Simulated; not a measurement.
# AuK, PBE: a self-consistent calculation at fixed positions

Program: an electronic-structure code (development build), plane waves with its own PAW datasets. The system is an isolated atom, molecule or cluster in a periodic box.

## Input

Lengths are in Å, energies in eV and positions fractional. Keys for the starting density, mixing and convergence are left out.

```yaml
crystal:
  lattice:
    - [10.587356, 0.0, 0.0]
    - [0.0, 10.392573, 0.0]
    - [0.0, 0.0, 8.55379]
  atoms:
    - { symbol: Au, position: [0.266763, 0.199084, 0.133294] }
    - { symbol: K, position: [0.087912, 0.379919, 0.885913] }
kpoints:
  mp_grid: { grid: [1, 1, 1], shift: [0.0, 0.0, 0.0] }
magnetization:
  spin_polarized: false
scf:
  occupations: { method: fermi_dirac }
  lower_state_search: "off"
hamiltonian:
  pseudopotentials: { kind: paw }
  xc: pbe
basis:
  ecutwfc: 420
```

## Result

- Free energy: -14685.8597 eV per cell, -7342.9299 eV per atom (its zero depends on the PAW datasets)
- Energy extrapolated to zero smearing: -14685.8597 eV per cell
- Valence electrons: 28
- k-points at the start of the run: 1
- Spin: not polarised

Electrons near each atom are the smooth valence density's integral over a sphere (radii in Å: Au 1.40, K 1.40). The spheres may overlap, only waves up to 11 Å⁻¹ are summed, and the values aren't ionic charges.

| Atom | Electrons |
|---|---|
| Au 1 | 17.69 |
| K 2 | 7.77 |

Long-wave Fourier components of the smooth valence density, as its integral over the cell times exp(-iG·r), in electrons:

| h k l | d, Å | Re | Im |
|---|---|---|---|
| 1 0 0 | 10.587 | 4.82 | -22.8 |
| 0 1 0 | 10.393 | 0.09 | -23.2 |
| 0 0 1 | 8.554 | 18.1 | -8.50 |
| 1 1 0 | 7.417 | -24.9 | -5.32 |
| 1 -1 0 | 7.417 | 14.4 | 0.07 |
| 1 0 1 | 6.654 | -6.76 | -9.22 |
| 1 0 -1 | 6.654 | 13.9 | -20.0 |
| 0 1 1 | 6.604 | -9.36 | -22.5 |
| 0 1 -1 | 6.604 | 8.54 | -7.47 |
| 1 1 1 | 5.604 | -17.9 | 4.02 |
| 1 1 -1 | 5.604 | -14.5 | -10.9 |
| 1 -1 1 | 5.604 | -0.57 | -11.9 |
| 1 -1 -1 | 5.604 | 18.3 | 13.1 |
| 2 0 0 | 5.294 | -12.9 | -2.95 |

This state isn't known to be the ground state.
